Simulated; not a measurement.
# Cd2Pd2, PBE with spin-orbit coupling: a self-consistent calculation at fixed positions

Program: an electronic-structure code (development build), plane waves with its own PAW datasets. The cell matches entry 1524979 of the Crystallography Open Database, at 0.967 times its volume per atom.

## Input

Lengths are in Å, energies in eV and positions fractional. Keys for the starting density, mixing and convergence are left out.

```yaml
crystal:
  lattice:
    - [2.99404362, 2.99404362, 0.0]
    - [2.99404362, -2.99404362, 0.0]
    - [0.0, 0.0, 3.59075585]
  atoms:
    - { symbol: Cd, position: [0.0, 0.0, 0.0] }
    - { symbol: Cd, position: [0.5, 0.5, 0.0] }
    - { symbol: Pd, position: [0.0, 0.5, 0.5], spin: 1, spin_axis: [0.0, 0.0, 1.0] }
    - { symbol: Pd, position: [0.5, 0.0, 0.5], spin: 1, spin_axis: [0.0, 0.0, 1.0] }
kpoints:
  mp_grid: { grid: [4, 4, 5], shift: [0.5, 0.5, 0.5] }
magnetization:
  noncollinear: true
  spin_orbit: true
scf:
  occupations: { method: fermi_dirac }
hamiltonian:
  pseudopotentials: { kind: paw_fr }
  xc: pbe
basis:
  ecutwfc: 420
```

## Result

- Free energy: -30465.5964 eV per cell, -7616.3991 eV per atom (its zero depends on the PAW datasets)
- Energy extrapolated to zero smearing: -30465.5724 eV per cell
- Valence electrons: 76
- k-points at the start of the run: 9
- Spin: spinor wavefunctions, with every site's spin moment under 0.01 μB

Electrons near each atom are the smooth valence density's integral over a sphere (radii in Å: Cd 1.40, Pd 1.40). The spheres may overlap, only waves up to 11 Å⁻¹ are summed, and the values aren't ionic charges.

| Atom | Electrons |
|---|---|
| Cd 1 | 18.97 |
| Cd 2 | 18.97 |
| Pd 3 | 17.36 |
| Pd 4 | 17.36 |

Long-wave Fourier components of the smooth valence density, as its integral over the cell times exp(-iG·r), in electrons:

| h k l | d, Å | Re | Im |
|---|---|---|---|
| 0 0 1 | 3.591 | 3.51 | 0.00 |
| 1 1 0 | 2.994 | 3.58 | 0.00 |
| 1 -1 0 | 2.994 | 3.58 | 0.00 |
| 1 1 1 | 2.300 | 39.4 | 0.00 |
| 1 1 -1 | 2.300 | 39.4 | 0.00 |
| 1 -1 1 | 2.300 | 39.4 | 0.00 |
| 1 -1 -1 | 2.300 | 39.4 | 0.00 |
| 0 2 0 | 2.117 | 35.8 | 0.00 |
| 2 0 0 | 2.117 | 35.8 | 0.00 |
| 0 2 1 | 1.824 | 3.57 | 0.00 |
| 0 2 -1 | 1.824 | 3.57 | 0.00 |
| 2 0 1 | 1.824 | 3.57 | 0.00 |
| 2 0 -1 | 1.824 | 3.57 | 0.00 |
| 0 0 2 | 1.795 | 28.3 | 0.00 |

This state isn't known to be the ground state.
